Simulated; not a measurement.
# RbTlH3, Hartree-Fock: a self-consistent calculation at fixed positions

Program: an electronic-structure code (development build), plane waves with its own PAW datasets. The cell is a known structure type with other elements put in, at an estimated volume. It was generated, and needn't be a real material.

## Input

Lengths are in Å, energies in eV and positions fractional. Keys for the starting density, mixing and convergence are left out.

```yaml
crystal:
  lattice:
    - [4.29741, 0.0, 0.0]
    - [0.0, 4.29741, 0.0]
    - [0.0, 0.0, 4.29741]
  atoms:
    - { symbol: Rb, position: [0.0, 0.0, 0.0] }
    - { symbol: Tl, position: [0.5, 0.5, 0.5] }
    - { symbol: H, position: [0.0, 0.5, 0.5] }
    - { symbol: H, position: [0.5, 0.0, 0.5] }
    - { symbol: H, position: [0.5, 0.5, 0.0] }
kpoints:
  mp_grid: { grid: [3, 3, 3], shift: [0, 0, 0] }
magnetization:
  spin_polarized: false
scf:
  occupations: { method: fermi_dirac }
hamiltonian:
  pseudopotentials: { kind: paw }
  xc: hf
basis:
  ecutwfc: 420
```

## Result

The hybrid ran on the mesh above. Its free energy and density were then corrected to a 4×4×4 mesh, by adding the change that a PBE run showed between the two meshes.

- Free energy: -14582.5859 eV per cell, -2916.5172 eV per atom (its zero depends on the PAW datasets)
- Valence electrons: 25
- k-points at the start of the run: 4
- Spin: not polarised

Electrons near each atom are the smooth valence density's integral over a sphere (radii in Å: Rb 1.40, Tl 1.40, H 0.66). The spheres may overlap, only waves up to 11 Å⁻¹ are summed, and the values aren't ionic charges.

| Atom | Electrons |
|---|---|
| Rb 1 | 7.47 |
| Tl 2 | 11.28 |
| H 3 | 0.63 |
| H 4 | 0.63 |
| H 5 | 0.63 |

Long-wave Fourier components of the smooth valence density, as its integral over the cell times exp(-iG·r), in electrons:

| h k l | d, Å | Re | Im |
|---|---|---|---|
| 0 0 1 | 4.297 | -4.34 | 0.00 |
| 0 1 0 | 4.297 | -4.34 | 0.00 |
| 1 0 0 | 4.297 | -4.34 | 0.00 |
| 0 1 1 | 3.039 | 10.5 | 0.00 |
| 0 1 -1 | 3.039 | 10.5 | 0.00 |
| 1 0 1 | 3.039 | 10.5 | 0.00 |
| 1 0 -1 | 3.039 | 10.5 | 0.00 |
| 1 1 0 | 3.039 | 10.5 | 0.00 |
| 1 -1 0 | 3.039 | 10.5 | 0.00 |
| 1 1 1 | 2.481 | -0.46 | 0.00 |
| 1 1 -1 | 2.481 | -0.46 | 0.00 |
| 1 -1 1 | 2.481 | -0.46 | 0.00 |
| 1 -1 -1 | 2.481 | -0.46 | 0.00 |
| 0 0 2 | 2.149 | 8.23 | 0.00 |

This state isn't known to be the ground state.
